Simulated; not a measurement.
# Na2N2O6, r2SCAN: a self-consistent calculation at fixed positions

Program: an electronic-structure code (development build), plane waves with its own PAW datasets. The cell is a known structure type with other elements put in, at an estimated volume, with no exact symmetry. It was generated, and needn't be a real material.

## Input

Lengths are in Å, energies in eV and positions fractional. Keys for the starting density, mixing and convergence are left out.

```yaml
crystal:
  lattice:
    - [5.20582549, -0.05661589, -0.04457493]
    - [-2.65194376, 4.35389022, -0.06023806]
    - [-2.66854926, 1.36478665, 5.61257745]
  atoms:
    - { symbol: Na, position: [0.004046, 0.994045, 0.016903] }
    - { symbol: Na, position: [0.518631, 0.472004, 0.50731] }
    - { symbol: "N", position: [0.275333, 0.782399, 0.750996] }
    - { symbol: "N", position: [0.756211, 0.254192, 0.244173] }
    - { symbol: O, position: [0.49699, 0.762417, 0.754595] }
    - { symbol: O, position: [0.268402, 0.013829, 0.767595] }
    - { symbol: O, position: [0.000777, 0.48689, 0.769494] }
    - { symbol: O, position: [0.512244, 0.242377, 0.258136] }
    - { symbol: O, position: [0.759383, 0.010642, 0.254187] }
    - { symbol: O, position: [0.99733, 0.469344, 0.246276] }
kpoints:
  mp_grid: { grid: [4, 4, 3], shift: [0.0, 0.0, 0.0] }
magnetization:
  spin_polarized: false
scf:
  occupations: { method: cold, width: 0.0187 }
  lower_state_search: "off"
hamiltonian:
  pseudopotentials: { kind: paw }
  xc: r2scan
basis:
  ecutwfc: 500
```

## Result

- Free energy: -7151.3740 eV per cell, -715.1374 eV per atom (its zero depends on the PAW datasets)
- Energy extrapolated to zero smearing: -7151.3740 eV per cell
- Valence electrons: 64
- k-points at the start of the run: 26
- Spin: not polarised

Electrons near each atom are the smooth valence density's integral over a sphere (radii in Å: Na 1.40, N 1.02, O 0.95). The spheres may overlap, only waves up to 11 Å⁻¹ are summed, and the values aren't ionic charges.

| Atom | Electrons |
|---|---|
| Na 1 | 8.33 |
| Na 2 | 8.33 |
| N 3 | 6.47 |
| N 4 | 7.18 |
| O 5 | 6.09 |
| O 6 | 6.00 |
| O 7 | 5.71 |
| O 8 | 5.98 |
| O 9 | 6.10 |
| O 10 | 6.27 |

Long-wave Fourier components of the smooth valence density, as its integral over the cell times exp(-iG·r), in electrons:

| h k l | d, Å | Re | Im |
|---|---|---|---|
| 0 0 1 | 5.614 | 1.31 | -0.57 |
| 1 -1 -1 | 4.346 | -1.41 | 2.01 |
| 1 0 0 | 4.234 | -0.59 | 1.14 |
| 0 1 0 | 4.226 | 1.42 | -3.37 |
| 1 -1 0 | 3.979 | -4.07 | -1.34 |
| 1 0 -1 | 3.967 | -2.18 | 0.91 |
| 0 1 1 | 3.787 | -2.99 | 1.35 |
| 0 1 -1 | 3.075 | 28.1 | 1.95 |
| 1 -1 -2 | 3.069 | 28.1 | -0.73 |
| 1 0 1 | 2.995 | 28.9 | -3.84 |
| 0 0 2 | 2.807 | -18.0 | 0.49 |
| 1 0 -2 | 2.724 | -0.38 | 0.87 |
| 1 -1 1 | 2.703 | 0.16 | 0.93 |
| 0 1 2 | 2.609 | -1.03 | 0.46 |

This state isn't known to be the ground state.
